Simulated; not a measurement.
# Sn2Si8Te6, a composed functional: a self-consistent calculation at fixed positions

Program: an electronic-structure code (development build), plane waves with its own PAW datasets. The cell is a known structure type with other elements put in, at an estimated volume. It was generated, and needn't be a real material.

## Input

Lengths are in Å, energies in eV and positions fractional. Keys for the starting density, mixing and convergence are left out.

```yaml
crystal:
  lattice:
    - [0.0, 8.154668, 0.0]
    - [8.154668, 0.0, 0.0]
    - [4.077334, 4.077334, -6.022789]
  atoms:
    - { symbol: Sn, position: [0.0, 0.0, 0.0] }
    - { symbol: Sn, position: [0.5, 0.5, 0.0] }
    - { symbol: Si, position: [0.7818, 0.2818, 0.728] }
    - { symbol: Si, position: [0.2818, 0.4902, 0.728] }
    - { symbol: Si, position: [0.4902, 0.9902, 0.728] }
    - { symbol: Si, position: [0.9902, 0.7818, 0.728] }
    - { symbol: Si, position: [0.7182, 0.5098, 0.272] }
    - { symbol: Si, position: [0.2182, 0.7182, 0.272] }
    - { symbol: Si, position: [0.0098, 0.2182, 0.272] }
    - { symbol: Si, position: [0.5098, 0.0098, 0.272] }
    - { symbol: Te, position: [0.834, 0.334, 0.0] }
    - { symbol: Te, position: [0.334, 0.166, 0.0] }
    - { symbol: Te, position: [0.166, 0.666, 0.0] }
    - { symbol: Te, position: [0.666, 0.834, 0.0] }
    - { symbol: Te, position: [0.25, 0.25, 0.5] }
    - { symbol: Te, position: [0.75, 0.75, 0.5] }
kpoints:
  mp_grid: { grid: [3, 3, 3], shift: [0.0, 0.0, 0.5] }
magnetization:
  spin_polarized: false
scf:
  occupations: { method: fermi_dirac }
  lower_state_search: "off"
hamiltonian:
  pseudopotentials: { kind: paw }
  xc: { exchange: r2scan, correlation: pbesol }
basis:
  ecutwfc: 500
```

## Result

- Free energy: -59236.2796 eV per cell, -3702.2675 eV per atom (its zero depends on the PAW datasets)
- Energy extrapolated to zero smearing: -59236.1037 eV per cell
- Valence electrons: 156
- k-points at the start of the run: 6
- Spin: not polarised

Electrons near each atom are the smooth valence density's integral over a sphere (radii in Å: Sn 1.40, Si 1.40, Te 1.40). The spheres may overlap, only waves up to 11 Å⁻¹ are summed, and the values aren't ionic charges.

| Atom | Electrons |
|---|---|
| Sn 1 | 12.17 |
| Sn 2 | 12.17 |
| Si 3 | 2.84 |
| Si 4 | 2.84 |
| Si 5 | 2.84 |
| Si 6 | 2.84 |
| Si 7 | 2.84 |
| Si 8 | 2.84 |
| Si 9 | 2.84 |
| Si 10 | 2.84 |
| Te 11 | 14.14 |
| Te 12 | 14.14 |
| Te 13 | 14.14 |
| Te 14 | 14.14 |
| Te 15 | 14.00 |
| Te 16 | 14.00 |

Long-wave Fourier components of the smooth valence density, as its integral over the cell times exp(-iG·r), in electrons:

| h k l | d, Å | Re | Im |
|---|---|---|---|
| 0 0 1 | 6.023 | 47.6 | 0.00 |
| 1 1 1 | 5.766 | 28.5 | 0.00 |
| 1 -1 0 | 5.766 | 28.5 | 0.00 |
| 1 1 0 | 4.165 | -14.4 | 0.00 |
| 1 1 2 | 4.165 | -14.4 | 0.00 |
| 1 -1 1 | 4.165 | -14.4 | 0.00 |
| 1 -1 -1 | 4.165 | -14.4 | 0.00 |
| 0 2 1 | 4.077 | 16.6 | 0.00 |
| 2 0 1 | 4.077 | 16.6 | 0.00 |
| 1 2 1 | 3.490 | -25.9 | 0.00 |
| 1 2 2 | 3.490 | -25.9 | 0.00 |
| 1 -2 0 | 3.490 | 25.9 | 0.00 |
| 1 -2 -1 | 3.490 | 25.9 | 0.00 |
| 2 1 1 | 3.490 | 25.9 | 0.00 |

This state isn't known to be the ground state.
